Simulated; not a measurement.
# N2V4, r2SCANh: a self-consistent calculation at fixed positions

Program: an electronic-structure code (development build), plane waves with its own PAW datasets. The cell is a known structure type with other elements put in, at an estimated volume. It was generated, and needn't be a real material.

## Input

Lengths are in Å, energies in eV and positions fractional. Keys for the starting density, mixing and convergence are left out.

```yaml
crystal:
  lattice:
    - [2.780491, 0.0, 0.0]
    - [0.0, 4.815359, 0.0]
    - [0.0, 0.0, 4.442943]
  atoms:
    - { symbol: "N", position: [0.0, 0.0, 0.0], spin: 0.0 }
    - { symbol: "N", position: [0.5, 0.5, 0.5], spin: 0.0 }
    - { symbol: V, position: [0.0, 0.351, 0.242], spin: 1.4 }
    - { symbol: V, position: [0.5, 0.149, 0.742], spin: 1.4 }
    - { symbol: V, position: [0.0, 0.649, 0.758], spin: 1.4 }
    - { symbol: V, position: [0.5, 0.851, 0.258], spin: 1.4 }
  symmetry: { detect: false, time_reversal: true }
kpoints:
  mp_grid: { grid: [4, 2, 2], shift: [0, 0, 0] }
magnetization:
  spin_polarized: true
scf:
  occupations: { method: fermi_dirac }
hamiltonian:
  pseudopotentials: { kind: paw }
  xc: r2scanh
basis:
  ecutwfc: 500
```

## Result

The hybrid ran on the mesh above. Its free energy and density were then corrected to a 6×4×4 mesh, by adding the change that an r2SCAN run showed between the two meshes.

- Free energy: -12440.3353 eV per cell, -2073.3892 eV per atom (its zero depends on the PAW datasets)
- Valence electrons: 62
- k-points at the start of the run: 12
- Spin: collinear
- Total spin moment of the cell: about -0.1 μB

Electrons near each atom are the smooth valence density's integral over a sphere (radii in Å: N 1.02, V 1.40). The spheres may overlap, only waves up to 11 Å⁻¹ are summed, and the values aren't ionic charges. The spin moments are the program's own, from other spheres that don't overlap.

| Atom | Electrons | Spin moment, μB |
|---|---|---|
| N 1 | 5.32 | 0.00 |
| N 2 | 5.32 | 0.00 |
| V 3 | 13.12 | 0.13 |
| V 4 | 13.12 | -0.16 |
| V 5 | 13.12 | -0.16 |
| V 6 | 13.12 | 0.13 |

Long-wave Fourier components of the smooth valence density, as the integral over the cell of the density times exp(-iG·r), in electrons:

| h k l | d, Å | Re | Im |
|---|---|---|---|
| 0 1 1 | 3.265 | 5.91 | 0.00 |
| 0 1 -1 | 3.265 | 5.91 | 0.00 |
| 1 1 0 | 2.408 | -11.0 | 0.00 |
| 1 -1 0 | 2.408 | -10.9 | 0.00 |
| 0 2 0 | 2.408 | -2.65 | 0.00 |
| 1 0 1 | 2.357 | 6.69 | 0.00 |
| 1 0 -1 | 2.357 | 6.69 | 0.00 |
| 0 0 2 | 2.221 | -20.2 | 0.00 |
| 1 1 1 | 2.117 | -19.4 | 0.00 |
| 1 1 -1 | 2.117 | 19.4 | 0.00 |
| 1 -1 1 | 2.117 | 19.4 | 0.00 |
| 1 -1 -1 | 2.117 | -19.4 | 0.00 |
| 0 2 1 | 2.117 | 22.9 | 0.00 |
| 0 2 -1 | 2.117 | -22.9 | 0.00 |

This state isn't known to be the ground state. The atoms' spin moments are those before the correction to the finer mesh. A hybrid can settle in a wrong state on a partly filled d or f shell, so these values are doubtful.
